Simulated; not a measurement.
# WSr2O6Co, PBE: a self-consistent calculation at fixed positions

Program: an electronic-structure code (development build), plane waves with its own PAW datasets. The cell matches entry 1541622 of the Crystallography Open Database, at 1.042 times its volume per atom.

## Input

Lengths are in Å, energies in eV and positions fractional. Keys for the starting density, mixing and convergence are left out.

```yaml
crystal:
  lattice:
    - [0.0, 4.006648, 4.006648]
    - [4.006648, 0.0, 4.006648]
    - [4.006648, 4.006648, 0.0]
  atoms:
    - { symbol: W, position: [0.0, 0.0, 0.0] }
    - { symbol: Sr, position: [0.25, 0.25, 0.25] }
    - { symbol: Sr, position: [0.75, 0.75, 0.75] }
    - { symbol: O, position: [0.75, 0.25, 0.25] }
    - { symbol: O, position: [0.25, 0.75, 0.25] }
    - { symbol: O, position: [0.25, 0.75, 0.75] }
    - { symbol: O, position: [0.75, 0.25, 0.75] }
    - { symbol: O, position: [0.25, 0.25, 0.75] }
    - { symbol: O, position: [0.75, 0.75, 0.25] }
    - { symbol: Co, position: [0.5, 0.5, 0.5] }
kpoints:
  mp_grid: { grid: [4, 4, 4], shift: [0.0, 0.0, 0.0] }
magnetization:
  spin_polarized: false
scf:
  occupations: { method: fermi_dirac }
  lower_state_search: "off"
hamiltonian:
  pseudopotentials: { kind: paw }
  xc: pbe
basis:
  ecutwfc: 420
```

## Result

- Free energy: -26011.4312 eV per cell, -2601.1431 eV per atom (its zero depends on the PAW datasets)
- Energy extrapolated to zero smearing: -26011.3673 eV per cell
- Valence electrons: 87
- k-points at the start of the run: 8
- Spin: not polarised

Electrons near each atom are the smooth valence density's integral over a sphere (radii in Å: W 1.40, Sr 1.40, O 0.95, Co 1.39). The spheres may overlap, only waves up to 11 Å⁻¹ are summed, and the values aren't ionic charges.

| Atom | Electrons |
|---|---|
| W 1 | 12.86 |
| Sr 2 | 7.97 |
| Sr 3 | 7.97 |
| O 4 | 5.69 |
| O 5 | 5.69 |
| O 6 | 5.69 |
| O 7 | 5.69 |
| O 8 | 5.69 |
| O 9 | 5.69 |
| Co 10 | 17.09 |

Long-wave Fourier components of the smooth valence density, as its integral over the cell times exp(-iG·r), in electrons:

| h k l | d, Å | Re | Im |
|---|---|---|---|
| 0 0 1 | 4.627 | -4.52 | 0.00 |
| 0 1 0 | 4.627 | -4.52 | 0.00 |
| 1 0 0 | 4.627 | -4.52 | 0.00 |
| 1 1 1 | 4.627 | -4.52 | 0.00 |
| 0 1 1 | 4.007 | 21.3 | 0.00 |
| 1 0 1 | 4.007 | 21.3 | 0.00 |
| 1 1 0 | 4.007 | 21.3 | 0.00 |
| 0 1 -1 | 2.833 | 18.7 | 0.00 |
| 1 0 -1 | 2.833 | 18.7 | 0.00 |
| 1 1 2 | 2.833 | 18.7 | 0.00 |
| 1 2 1 | 2.833 | 18.7 | 0.00 |
| 1 -1 0 | 2.833 | 18.7 | 0.00 |
| 2 1 1 | 2.833 | 18.7 | 0.00 |
| 0 1 2 | 2.416 | -5.66 | 0.00 |

This state isn't known to be the ground state.
